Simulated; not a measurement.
# MnRh2Sn, r2SCAN: a self-consistent calculation at fixed positions

Program: an electronic-structure code (development build), plane waves with its own PAW datasets. The cell is strained, with displaced atoms. It was generated, and needn't be a real material.

## Input

Lengths are in Å, energies in eV and positions fractional. Keys for the starting density, mixing and convergence are left out.

```yaml
crystal:
  lattice:
    - [0.070656, 3.095502, 3.140896]
    - [3.227824, -0.006421, 3.217974]
    - [3.249375, 3.194131, -0.027973]
  atoms:
    - { symbol: Mn, position: [0.004038, 0.972766, 0.993398] }
    - { symbol: Rh, position: [0.217717, 0.219128, 0.281939] }
    - { symbol: Rh, position: [0.73165, 0.750006, 0.753187] }
    - { symbol: Sn, position: [0.47223, 0.51456, 0.49669] }
kpoints:
  mp_grid: { grid: [5, 5, 5], shift: [0.0, 0.0, 0.0] }
magnetization:
  spin_polarized: false
scf:
  occupations: { method: fermi_dirac, width: 0.0251 }
  lower_state_search: "off"
hamiltonian:
  pseudopotentials: { kind: paw }
  xc: r2scan
basis:
  ecutwfc: 500
```

## Result

- Free energy: -22771.9145 eV per cell, -5692.9786 eV per atom (its zero depends on the PAW datasets)
- Energy extrapolated to zero smearing: -22771.9048 eV per cell
- Valence electrons: 63
- k-points at the start of the run: 63
- Spin: not polarised

Electrons near each atom are the smooth valence density's integral over a sphere (radii in Å: Mn 1.40, Rh 1.40, Sn 1.40). The spheres may overlap, only waves up to 11 Å⁻¹ are summed, and the values aren't ionic charges.

| Atom | Electrons |
|---|---|
| Mn 1 | 14.32 |
| Rh 2 | 16.28 |
| Rh 3 | 16.28 |
| Sn 4 | 12.42 |

Long-wave Fourier components of the smooth valence density, as the integral over the cell of the density times exp(-iG·r), in electrons:

| h k l | d, Å | Re | Im |
|---|---|---|---|
| 0 0 1 | 3.731 | -0.18 | 0.53 |
| 0 1 0 | 3.696 | 4.38 | 3.09 |
| 1 1 1 | 3.686 | 0.69 | 1.00 |
| 1 0 0 | 3.578 | 3.34 | -1.74 |
| 0 1 1 | 3.202 | -3.48 | 2.00 |
| 1 1 0 | 3.192 | -2.39 | -3.41 |
| 1 0 1 | 3.146 | -3.27 | 0.74 |
| 0 1 -1 | 2.279 | 29.9 | 3.66 |
| 1 2 1 | 2.279 | 29.4 | 6.86 |
| 1 1 2 | 2.278 | 30.3 | 3.25 |
| 1 0 -1 | 2.243 | 29.2 | 4.50 |
| 1 -1 0 | 2.212 | 29.1 | 0.89 |
| 2 1 1 | 2.204 | 28.3 | 7.52 |
| 1 2 2 | 1.946 | 2.38 | 2.79 |

This state isn't known to be the ground state. Spin polarisation was switched off, and a magnetic state may lie much lower.
